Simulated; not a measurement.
# F6NbRb2, r2SCAN: a self-consistent calculation at fixed positions

Program: an electronic-structure code (development build), plane waves with its own PAW datasets. The cell is a known structure type with other elements put in, then strained and with its atoms displaced. It was generated, and needn't be a real material.

## Input

Lengths are in Å, energies in eV and positions fractional. Keys for the starting density, mixing and convergence are left out.

```yaml
crystal:
  lattice:
    - [5.763884, -0.081677, 0.132711]
    - [-2.952676, 5.4287, -0.014517]
    - [0.10812, 0.048766, 4.67485]
  atoms:
    - { symbol: F, position: [0.162118, 0.849321, 0.240702] }
    - { symbol: F, position: [0.168277, 0.332802, 0.247573] }
    - { symbol: F, position: [0.727906, 0.834595, 0.263075] }
    - { symbol: F, position: [0.863392, 0.156441, 0.758956] }
    - { symbol: F, position: [0.308352, 0.138977, 0.755579] }
    - { symbol: F, position: [0.874936, 0.672094, 0.743333] }
    - { symbol: Nb, position: [0.021962, 0.006964, 0.987612] }
    - { symbol: Rb, position: [0.326279, 0.699406, 0.702694] }
    - { symbol: Rb, position: [0.645714, 0.321012, 0.303964] }
kpoints:
  mp_grid: { grid: [4, 4, 4], shift: [0.5, 0.0, 0.0] }
magnetization:
  spin_polarized: false
scf:
  occupations: { method: fermi_dirac }
  lower_state_search: "off"
hamiltonian:
  pseudopotentials: { kind: paw }
  xc: r2scan
basis:
  ecutwfc: 500
```

## Result

- Free energy: -15988.4802 eV per cell, -1776.4978 eV per atom (its zero depends on the PAW datasets)
- Energy extrapolated to zero smearing: -15988.4031 eV per cell
- Valence electrons: 73
- k-points at the start of the run: 32
- Spin: not polarised

Electrons near each atom are the smooth valence density's integral over a sphere (radii in Å: F 0.96, Nb 1.40, Rb 1.40). The spheres may overlap, only waves up to 11 Å⁻¹ are summed, and the values aren't ionic charges.

| Atom | Electrons |
|---|---|
| F 1 | 6.78 |
| F 2 | 6.71 |
| F 3 | 6.77 |
| F 4 | 6.77 |
| F 5 | 6.87 |
| F 6 | 6.73 |
| Nb 7 | 12.21 |
| Rb 8 | 7.49 |
| Rb 9 | 7.47 |

Long-wave Fourier components of the smooth valence density, as its integral over the cell times exp(-iG·r), in electrons:

| h k l | d, Å | Re | Im |
|---|---|---|---|
| 0 1 0 | 5.385 | 13.6 | 0.57 |
| 1 -1 0 | 5.138 | 11.4 | -4.06 |
| 1 0 0 | 5.020 | 14.9 | -3.22 |
| 0 0 1 | 4.670 | 5.61 | 0.73 |
| 0 1 1 | 3.566 | 9.25 | 0.81 |
| 1 -1 1 | 3.511 | 9.68 | -3.48 |
| 1 0 1 | 3.509 | 9.88 | -0.03 |
| 0 1 -1 | 3.492 | 8.99 | -2.99 |
| 1 -1 -1 | 3.403 | 7.59 | 2.50 |
| 1 0 -1 | 3.337 | 9.00 | -3.97 |
| 1 -2 0 | 3.086 | 3.80 | 0.02 |
| 1 1 0 | 3.009 | 4.65 | -0.15 |
| 2 -1 0 | 2.879 | 4.56 | 2.17 |
| 0 2 0 | 2.693 | -11.9 | -0.11 |

This state isn't known to be the ground state.
